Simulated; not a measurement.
# Ir4B4Y2, a composed functional: a self-consistent calculation at fixed positions

Program: an electronic-structure code (development build), plane waves with its own PAW datasets. The cell matches entry 1510721 of the Crystallography Open Database, at 0.986 times its volume per atom.

## Input

Lengths are in Å, energies in eV and positions fractional. Keys for the starting density, mixing and convergence are left out.

```yaml
crystal:
  lattice:
    - [0.0, 4.60122163, 2.86164438]
    - [5.38990297, 0.0, 2.86164438]
    - [5.38990297, 4.60122163, 0.0]
  atoms:
    - { symbol: Ir, position: [0.75237, 0.49763, 0.49763] }
    - { symbol: Ir, position: [0.49763, 0.75237, 0.75237] }
    - { symbol: Ir, position: [0.24763, 0.50237, 0.50237] }
    - { symbol: Ir, position: [0.50237, 0.24763, 0.24763] }
    - { symbol: B, position: [0.446, 0.804, 0.446] }
    - { symbol: B, position: [0.804, 0.446, 0.804] }
    - { symbol: B, position: [0.554, 0.196, 0.554] }
    - { symbol: B, position: [0.196, 0.554, 0.196] }
    - { symbol: "Y", position: [0.125, 0.125, 0.125] }
    - { symbol: "Y", position: [0.875, 0.875, 0.875] }
kpoints:
  mp_grid: { grid: [4, 4, 4], shift: [0.5, 0.5, 0.0] }
magnetization:
  spin_polarized: false
scf:
  occupations: { method: fermi_dirac }
  lower_state_search: "off"
hamiltonian:
  pseudopotentials: { kind: paw }
  xc: { exchange: r2scan, correlation: pbesol }
basis:
  ecutwfc: 500
```

## Result

- Free energy: -56217.6398 eV per cell, -5621.7640 eV per atom (its zero depends on the PAW datasets)
- Energy extrapolated to zero smearing: -56217.5689 eV per cell
- Valence electrons: 102
- k-points at the start of the run: 15
- Spin: not polarised

Electrons near each atom are the smooth valence density's integral over a sphere (radii in Å: Ir 1.40, B 1.15, Y 1.40). The spheres may overlap, only waves up to 11 Å⁻¹ are summed, and the values aren't ionic charges.

| Atom | Electrons |
|---|---|
| Ir 1 | 16.62 |
| Ir 2 | 16.62 |
| Ir 3 | 16.62 |
| Ir 4 | 16.62 |
| B 5 | 3.30 |
| B 6 | 3.30 |
| B 7 | 3.30 |
| B 8 | 3.30 |
| Y 9 | 8.83 |
| Y 10 | 8.83 |

Long-wave Fourier components of the smooth valence density, as its integral over the cell times exp(-iG·r), in electrons:

| h k l | d, Å | Re | Im |
|---|---|---|---|
| 0 0 1 | 4.431 | -18.0 | 0.00 |
| 0 1 0 | 4.431 | -18.0 | 0.00 |
| 1 0 0 | 4.431 | -18.0 | 0.00 |
| 1 1 1 | 4.431 | 18.0 | 0.00 |
| 1 1 2 | 3.499 | -6.39 | 0.00 |
| 1 -1 0 | 3.499 | 6.39 | 0.00 |
| 0 1 2 | 2.889 | -25.7 | 0.00 |
| 0 2 1 | 2.889 | -25.7 | 0.00 |
| 1 2 2 | 2.889 | -25.7 | 0.00 |
| 1 -1 -1 | 2.889 | 25.7 | 0.00 |
| 0 2 2 | 2.695 | 21.5 | 0.00 |
| 1 0 2 | 2.622 | 7.84 | 0.00 |
| 1 -1 1 | 2.622 | -7.84 | 0.00 |
| 2 0 1 | 2.622 | 7.84 | 0.00 |

This state isn't known to be the ground state.
